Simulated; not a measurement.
# CsCu4Ge3, PBEsol: a self-consistent calculation at fixed positions

Program: an electronic-structure code (development build), plane waves with its own PAW datasets. The cell is a known structure type with other elements put in, then strained and with its atoms displaced. It was generated, and needn't be a real material.

## Input

Lengths are in Å, energies in eV and positions fractional. Keys for the starting density, mixing and convergence are left out.

```yaml
crystal:
  lattice:
    - [3.953031, -0.009998, 0.016363]
    - [-0.009998, 4.025611, -0.010242]
    - [0.039232, -0.024557, 9.789709]
  atoms:
    - { symbol: Cs, position: [0.019502, 0.98918, 0.497494] }
    - { symbol: Cu, position: [0.016986, 0.51098, 0.163511] }
    - { symbol: Cu, position: [0.50394, 0.000907, 0.171717] }
    - { symbol: Cu, position: [0.990307, 0.496234, 0.83715] }
    - { symbol: Cu, position: [0.54638, 0.015312, 0.842832] }
    - { symbol: Ge, position: [0.506067, 0.494229, 0.289654] }
    - { symbol: Ge, position: [0.500002, 0.531531, 0.682384] }
    - { symbol: Ge, position: [0.035992, 0.980172, 0.996038] }
kpoints:
  mp_grid: { grid: [5, 5, 2], shift: [0.5, 0.5, 0.5] }
magnetization:
  spin_polarized: false
scf:
  occupations: { method: fermi_dirac }
  lower_state_search: "off"
hamiltonian:
  pseudopotentials: { kind: paw }
  xc: pbesol
basis:
  ecutwfc: 420
```

## Result

- Free energy: -44699.8308 eV per cell, -5587.4788 eV per atom (its zero depends on the PAW datasets)
- Energy extrapolated to zero smearing: -44699.7714 eV per cell
- Valence electrons: 127
- k-points at the start of the run: 25
- Spin: not polarised

Electrons near each atom are the smooth valence density's integral over a sphere (radii in Å: Cs 1.40, Cu 1.40, Ge 1.40). The spheres may overlap, only waves up to 11 Å⁻¹ are summed, and the values aren't ionic charges.

| Atom | Electrons |
|---|---|
| Cs 1 | 6.71 |
| Cu 2 | 18.61 |
| Cu 3 | 18.63 |
| Cu 4 | 18.55 |
| Cu 5 | 18.55 |
| Ge 6 | 13.08 |
| Ge 7 | 12.86 |
| Ge 8 | 13.01 |

Long-wave Fourier components of the smooth valence density, as its integral over the cell times exp(-iG·r), in electrons:

| h k l | d, Å | Re | Im |
|---|---|---|---|
| 0 0 1 | 9.789 | 34.6 | -1.48 |
| 0 0 2 | 4.895 | -32.6 | -0.92 |
| 0 1 0 | 4.026 | -6.37 | 2.58 |
| 1 0 0 | 3.953 | -6.24 | 1.68 |
| 0 1 -1 | 3.730 | 13.1 | -0.47 |
| 0 1 1 | 3.716 | 13.3 | 0.00 |
| 1 0 1 | 3.676 | 8.57 | 2.47 |
| 1 0 -1 | 3.655 | 19.1 | -1.81 |
| 0 0 3 | 3.263 | -36.7 | 9.38 |
| 0 1 -2 | 3.117 | 23.5 | -3.51 |
| 0 1 2 | 3.102 | 31.4 | 5.02 |
| 1 0 2 | 3.088 | 21.9 | -1.81 |
| 1 0 -2 | 3.063 | 33.4 | -7.04 |
| 1 -1 0 | 2.828 | -26.4 | 0.46 |

This state isn't known to be the ground state.
